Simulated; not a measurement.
# Br4O2, r2SCAN: a self-consistent calculation at fixed positions

Program: an electronic-structure code (development build), plane waves with its own PAW datasets. The cell is a known structure type with other elements put in, then strained and with its atoms displaced. It was generated, and needn't be a real material.

## Input

Lengths are in Å, energies in eV and positions fractional. Keys for the starting density, mixing and convergence are left out.

```yaml
crystal:
  lattice:
    - [-0.151065, -0.121816, 5.311047]
    - [5.478849, -0.057673, -0.151774]
    - [2.76108, 5.503637, -2.845743]
  atoms:
    - { symbol: Br, position: [0.107335, 0.099087, 0.232088] }
    - { symbol: Br, position: [0.889949, 0.89833, 0.768677] }
    - { symbol: Br, position: [0.360294, 0.319814, 0.769027] }
    - { symbol: Br, position: [0.604394, 0.667509, 0.224397] }
    - { symbol: O, position: [0.248469, 0.014457, 0.999676] }
    - { symbol: O, position: [0.74391, 0.013354, 0.986993] }
kpoints:
  mp_grid: { grid: [4, 4, 4], shift: [0.5, 0.0, 0.0] }
magnetization:
  spin_polarized: false
scf:
  occupations: { method: fermi_dirac, width: 0.0359 }
  lower_state_search: "off"
hamiltonian:
  pseudopotentials: { kind: paw }
  xc: r2scan
basis:
  ecutwfc: 500
```

## Result

- Free energy: -12296.6375 eV per cell, -2049.4396 eV per atom (its zero depends on the PAW datasets)
- Energy extrapolated to zero smearing: -12296.6177 eV per cell
- Valence electrons: 40
- k-points at the start of the run: 32
- Spin: not polarised

Electrons near each atom are the smooth valence density's integral over a sphere (radii in Å: Br 1.40, O 0.95). The spheres may overlap, only waves up to 11 Å⁻¹ are summed, and the values aren't ionic charges.

| Atom | Electrons |
|---|---|
| Br 1 | 5.91 |
| Br 2 | 5.89 |
| Br 3 | 5.93 |
| Br 4 | 5.88 |
| O 5 | 5.42 |
| O 6 | 5.40 |

Long-wave Fourier components of the smooth valence density, as its integral over the cell times exp(-iG·r), in electrons:

| h k l | d, Å | Re | Im |
|---|---|---|---|
| 0 0 1 | 5.466 | 13.4 | 0.40 |
| 0 1 0 | 4.937 | 13.8 | -0.96 |
| 1 0 -1 | 4.856 | -0.45 | -0.66 |
| 0 1 1 | 4.850 | 13.5 | 0.05 |
| 1 0 0 | 4.688 | 0.45 | -0.60 |
| 1 -1 -1 | 3.920 | 0.12 | 0.07 |
| 1 1 0 | 3.704 | -0.35 | -0.30 |
| 1 -1 -2 | 3.212 | -11.5 | -0.21 |
| 1 -1 0 | 3.160 | 11.6 | 0.49 |
| 1 1 -1 | 3.134 | 11.4 | 0.82 |
| 1 0 -2 | 3.068 | 0.00 | 0.15 |
| 0 1 -1 | 3.065 | 6.73 | -1.21 |
| 0 1 2 | 3.002 | 6.91 | 0.20 |
| 1 1 1 | 3.002 | -11.1 | -0.94 |

This state isn't known to be the ground state.
